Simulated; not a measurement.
# Bi2Ba2S8B2, revPBE: a self-consistent calculation at fixed positions

Program: an electronic-structure code (development build), plane waves with its own PAW datasets. The cell is a slab in vacuum. It was generated, and needn't be a real material.

## Input

Lengths are in Å, energies in eV and positions fractional. Keys for the starting density, mixing and convergence are left out.

```yaml
crystal:
  lattice:
    - [7.442022, 0.0, 0.0]
    - [0.006686, 6.209944, 0.0]
    - [0.0, 0.0, 18.863937]
  atoms:
    - { symbol: Bi, position: [0.424771, 0.997886, 0.343952] }
    - { symbol: Bi, position: [0.757085, 0.509762, 0.035721] }
    - { symbol: Ba, position: [0.816557, 0.499959, 0.244558] }
    - { symbol: Ba, position: [0.395888, 0.986171, 0.13456] }
    - { symbol: S, position: [0.675943, 0.011028, 0.257304] }
    - { symbol: S, position: [0.524504, 0.488538, 0.116855] }
    - { symbol: S, position: [0.509495, 0.489083, 0.355375] }
    - { symbol: S, position: [0.689632, 0.000561, 0.024225] }
    - { symbol: S, position: [0.223692, 0.244236, 0.279423] }
    - { symbol: S, position: [0.974124, 0.737035, 0.112039] }
    - { symbol: S, position: [0.986786, 0.250904, 0.104287] }
    - { symbol: S, position: [0.23229, 0.73109, 0.275108] }
    - { symbol: B, position: [0.326106, 0.483336, 0.313496] }
    - { symbol: B, position: [0.909118, 0.011367, 0.070682] }
kpoints:
  mp_grid: { grid: [3, 3, 1], shift: [0.0, 0.5, 0.0] }
magnetization:
  spin_polarized: false
scf:
  occupations: { method: fermi_dirac, width: 0.1249 }
  lower_state_search: "off"
hamiltonian:
  pseudopotentials: { kind: paw }
  xc: revpbe
basis:
  ecutwfc: 420
```

## Result

- Free energy: -44289.3332 eV per cell, -3163.5238 eV per atom (its zero depends on the PAW datasets)
- Energy extrapolated to zero smearing: -44289.3332 eV per cell
- Valence electrons: 104
- k-points at the start of the run: 5
- Spin: not polarised

Electrons near each atom are the smooth valence density's integral over a sphere (radii in Å: Bi 1.40, Ba 1.40, S 1.32, B 1.15). The spheres may overlap, only waves up to 11 Å⁻¹ are summed, and the values aren't ionic charges.

| Atom | Electrons |
|---|---|
| Bi 1 | 12.85 |
| Bi 2 | 12.85 |
| Ba 3 | 7.34 |
| Ba 4 | 7.34 |
| S 5 | 5.33 |
| S 6 | 5.44 |
| S 7 | 5.78 |
| S 8 | 5.46 |
| S 9 | 5.62 |
| S 10 | 5.46 |
| S 11 | 5.62 |
| S 12 | 5.55 |
| B 13 | 3.79 |
| B 14 | 3.27 |

Long-wave Fourier components of the smooth valence density, as the integral over the cell of the density times exp(-iG·r), in electrons:

| h k l | d, Å | Re | Im |
|---|---|---|---|
| 0 0 1 | 18.864 | 27.9 | -70.7 |
| 0 0 2 | 9.432 | -12.0 | -11.1 |
| 1 0 0 | 7.442 | -16.4 | 10.5 |
| 1 0 1 | 6.923 | 7.65 | 36.3 |
| 1 0 -1 | 6.923 | 13.7 | 9.37 |
| 0 0 3 | 6.288 | 25.3 | -12.1 |
| 0 1 0 | 6.210 | -0.78 | 0.02 |
| 0 1 1 | 5.899 | -7.65 | -1.42 |
| 0 1 -1 | 5.899 | -7.27 | 3.24 |
| 1 0 2 | 5.842 | 21.4 | 2.96 |
| 1 0 -2 | 5.842 | -8.54 | 34.5 |
| 0 1 2 | 5.187 | -4.45 | 6.43 |
| 0 1 -2 | 5.187 | -6.70 | -5.64 |
| 1 0 3 | 4.803 | -5.58 | 6.30 |

This state isn't known to be the ground state.
